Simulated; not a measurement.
# Ag2Sm2, PBE: a self-consistent calculation at fixed positions

Program: an electronic-structure code (development build), plane waves with its own PAW datasets. The cell matches entry 1509544 of the Crystallography Open Database, at 0.992 times its volume per atom.

## Input

Lengths are in Å, energies in eV and positions fractional. Keys for the starting density, mixing and convergence are left out.

```yaml
crystal:
  lattice:
    - [3.66274038, 0.0, 0.0]
    - [0.0, 3.66274038, 0.0]
    - [0.0, 0.0, 7.32548077]
  atoms:
    - { symbol: Ag, position: [0.0, 0.0, 0.0] }
    - { symbol: Ag, position: [0.0, 0.0, 0.5] }
    - { symbol: Sm, position: [0.5, 0.5, 0.25] }
    - { symbol: Sm, position: [0.5, 0.5, 0.75] }
kpoints:
  mp_grid: { grid: [5, 5, 3], shift: [0.0, 0.0, 0.5] }
magnetization:
  spin_polarized: true
scf:
  occupations: { method: fermi_dirac }
hamiltonian:
  pseudopotentials: { kind: paw }
  xc: pbe
basis:
  ecutwfc: 420
```

## Result

- Free energy: -31671.4090 eV per cell, -7917.8522 eV per atom (its zero depends on the PAW datasets)
- Energy extrapolated to zero smearing: -31671.1783 eV per cell
- Valence electrons: 70
- k-points at the start of the run: 12
- Spin: collinear
- Total spin moment of the cell: about 12.1 μB

Electrons near each atom are the smooth valence density's integral over a sphere (radii in Å: Ag 1.40, Sm 1.40). The spheres may overlap, only waves up to 11 Å⁻¹ are summed, and the values aren't ionic charges. The spin moments are the program's own, from other spheres that don't overlap.

| Atom | Electrons | Spin moment, μB |
|---|---|---|
| Ag 1 | 18.13 | 0.05 |
| Ag 2 | 18.13 | 0.05 |
| Sm 3 | 13.78 | 5.70 |
| Sm 4 | 13.78 | 5.70 |

Long-wave Fourier components of the smooth valence density, as its integral over the cell times exp(-iG·r), in electrons:

| h k l | d, Å | Re | Im |
|---|---|---|---|
| 0 0 2 | 3.663 | 8.04 | 0.00 |
| 0 1 0 | 3.663 | 8.04 | 0.00 |
| 1 0 0 | 3.663 | 8.04 | 0.00 |
| 0 1 2 | 2.590 | 37.3 | 0.00 |
| 0 1 -2 | 2.590 | 37.3 | 0.00 |
| 1 0 2 | 2.590 | 37.3 | 0.00 |
| 1 0 -2 | 2.590 | 37.3 | 0.00 |
| 1 1 0 | 2.590 | 37.3 | 0.00 |
| 1 -1 0 | 2.590 | 37.3 | 0.00 |
| 1 1 2 | 2.115 | 6.28 | 0.00 |
| 1 1 -2 | 2.115 | 6.28 | 0.00 |
| 1 -1 2 | 2.115 | 6.28 | 0.00 |
| 1 -1 -2 | 2.115 | 6.28 | 0.00 |
| 0 0 4 | 1.831 | 23.4 | 0.00 |

This state isn't known to be the ground state. An open f shell has many self-consistent states, and a run often ends in a higher one.
